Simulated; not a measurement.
# S2O8Mn2, RPBE: a self-consistent calculation at fixed positions

Program: an electronic-structure code (development build), plane waves with its own PAW datasets. The cell is strained, with displaced atoms. It was generated, and needn't be a real material.

## Input

Lengths are in Å, energies in eV and positions fractional. Keys for the starting density, mixing and convergence are left out.

```yaml
crystal:
  lattice:
    - [2.610896, 4.111558, -0.013774]
    - [2.434974, -3.996398, -0.011872]
    - [0.033344, 0.001619, -6.732169]
  atoms:
    - { symbol: S, position: [0.321573, 0.666037, 0.749778] }
    - { symbol: S, position: [0.615844, 0.355317, 0.238577] }
    - { symbol: O, position: [0.32452, 0.844061, 0.945524] }
    - { symbol: O, position: [0.76213, 0.26671, 0.461977] }
    - { symbol: O, position: [0.76352, 0.262782, 0.08319] }
    - { symbol: O, position: [0.288199, 0.78381, 0.572625] }
    - { symbol: Mn, position: [0.951744, 0.969681, 0.012573] }
    - { symbol: Mn, position: [0.026683, 0.97289, 0.482085] }
    - { symbol: O, position: [0.685162, 0.771623, 0.755759] }
    - { symbol: O, position: [0.280938, 0.207042, 0.245521] }
    - { symbol: O, position: [0.753137, 0.669281, 0.263577] }
    - { symbol: O, position: [0.20846, 0.282925, 0.75366] }
kpoints:
  mp_grid: { grid: [4, 4, 3], shift: [0.0, 0.5, 0.5] }
magnetization:
  spin_polarized: false
scf:
  occupations: { method: cold, width: 0.0497 }
  lower_state_search: "off"
hamiltonian:
  pseudopotentials: { kind: paw }
  xc: rpbe
basis:
  ecutwfc: 420
```

## Result

- Free energy: -14157.6279 eV per cell, -1179.8023 eV per atom (its zero depends on the PAW datasets)
- Energy extrapolated to zero smearing: -14157.6271 eV per cell
- Valence electrons: 90
- k-points at the start of the run: 24
- Spin: not polarised

Electrons near each atom are the smooth valence density's integral over a sphere (radii in Å: S 1.32, O 0.95, Mn 1.40). The spheres may overlap, only waves up to 11 Å⁻¹ are summed, and the values aren't ionic charges.

| Atom | Electrons |
|---|---|
| S 1 | 9.30 |
| S 2 | 10.26 |
| O 3 | 5.80 |
| O 4 | 5.60 |
| O 5 | 6.01 |
| O 6 | 6.15 |
| Mn 7 | 14.36 |
| Mn 8 | 14.45 |
| O 9 | 5.79 |
| O 10 | 5.99 |
| O 11 | 6.22 |
| O 12 | 5.73 |

Long-wave Fourier components of the smooth valence density, as its integral over the cell times exp(-iG·r), in electrons:

| h k l | d, Å | Re | Im |
|---|---|---|---|
| 0 0 1 | 6.732 | 0.00 | -2.23 |
| 1 0 0 | 4.369 | 15.1 | 1.51 |
| 0 1 0 | 4.198 | 21.4 | 3.13 |
| 1 -1 0 | 4.051 | 18.3 | -3.67 |
| 1 0 1 | 3.679 | 10.7 | 1.83 |
| 1 0 -1 | 3.650 | -13.8 | 7.19 |
| 0 1 1 | 3.575 | -10.1 | 0.38 |
| 0 1 -1 | 3.549 | 13.8 | -0.83 |
| 1 -1 1 | 3.471 | -13.5 | 0.94 |
| 1 -1 -1 | 3.471 | 15.5 | 8.06 |
| 0 0 2 | 3.366 | 10.6 | -1.17 |
| 1 0 2 | 2.678 | 21.1 | 2.50 |
| 1 0 -2 | 2.655 | 19.4 | 1.88 |
| 0 1 2 | 2.637 | 21.5 | 4.31 |

This state isn't known to be the ground state.
